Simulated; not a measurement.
# MoSe2, a composed functional: a self-consistent calculation at fixed positions

Program: an electronic-structure code (development build), plane waves with its own PAW datasets. The cell is a known structure type with other elements put in, at an estimated volume. It was generated, and needn't be a real material.

## Input

Lengths are in Å, energies in eV and positions fractional. Keys for the starting density, mixing and convergence are left out.

```yaml
crystal:
  lattice:
    - [3.3791503, 0.0, 0.0]
    - [-1.68957464, 2.9264315, 0.0]
    - [-1.68957464, 0.9754775, 6.54177991]
  atoms:
    - { symbol: Mo, position: [0.0, 0.0, 0.0], spin: 2.0 }
    - { symbol: Se, position: [0.2516, 0.7484, 0.7548], spin: 0.0 }
    - { symbol: Se, position: [0.4151, 0.5849, 0.2453], spin: 0.0 }
kpoints:
  mp_grid: { grid: [4, 4, 2], shift: [0, 0, 0] }
magnetization:
  spin_polarized: true
scf:
  occupations: { method: gaussian, width: 0.1896 }
hamiltonian:
  pseudopotentials: { kind: paw }
  xc:
    exchange: pbe
    correlation: pbe
    exx: [{ coeff: 0.282, omega: 0.493 }, { coeff: 0.089 }]
basis:
  ecutwfc: 420
```

## Result

The hybrid ran on the mesh above. Its free energy and density were then corrected to a 6×6×3 mesh, by adding the change that a PBE run showed between the two meshes.

- Free energy: -15901.5144 eV per cell, -5300.5048 eV per atom (its zero depends on the PAW datasets)
- Valence electrons: 46
- k-points at the start of the run: 14
- Spin: collinear, with every site's spin moment under 0.01 μB

Electrons near each atom are the smooth valence density's integral over a sphere (radii in Å: Mo 1.40, Se 1.40). The spheres may overlap, only waves up to 11 Å⁻¹ are summed, and the values aren't ionic charges.

| Atom | Electrons |
|---|---|
| Mo 1 | 12.79 |
| Se 2 | 15.16 |
| Se 3 | 15.16 |

Long-wave Fourier components of the smooth valence density, as its integral over the cell times exp(-iG·r), in electrons:

| h k l | d, Å | Re | Im |
|---|---|---|---|
| 0 0 1 | 6.542 | 13.0 | 0.00 |
| 0 0 2 | 3.271 | -14.5 | 0.01 |
| 1 0 0 | 2.894 | -1.86 | -16.0 |
| 1 -1 -1 | 2.894 | -1.86 | 16.0 |
| 0 1 0 | 2.894 | -1.86 | 16.0 |
| 1 0 -1 | 2.804 | 1.74 | -9.30 |
| 0 1 1 | 2.804 | 1.74 | 9.30 |
| 1 -1 0 | 2.804 | 1.75 | 9.31 |
| 1 0 1 | 2.513 | 10.6 | 7.72 |
| 0 1 -1 | 2.513 | 10.6 | -7.72 |
| 1 -1 -2 | 2.513 | 10.6 | -7.72 |
| 0 1 2 | 2.346 | 13.1 | -13.1 |
| 1 0 -2 | 2.346 | 13.1 | 13.1 |
| 1 -1 1 | 2.346 | 13.1 | -13.1 |

This state isn't known to be the ground state.
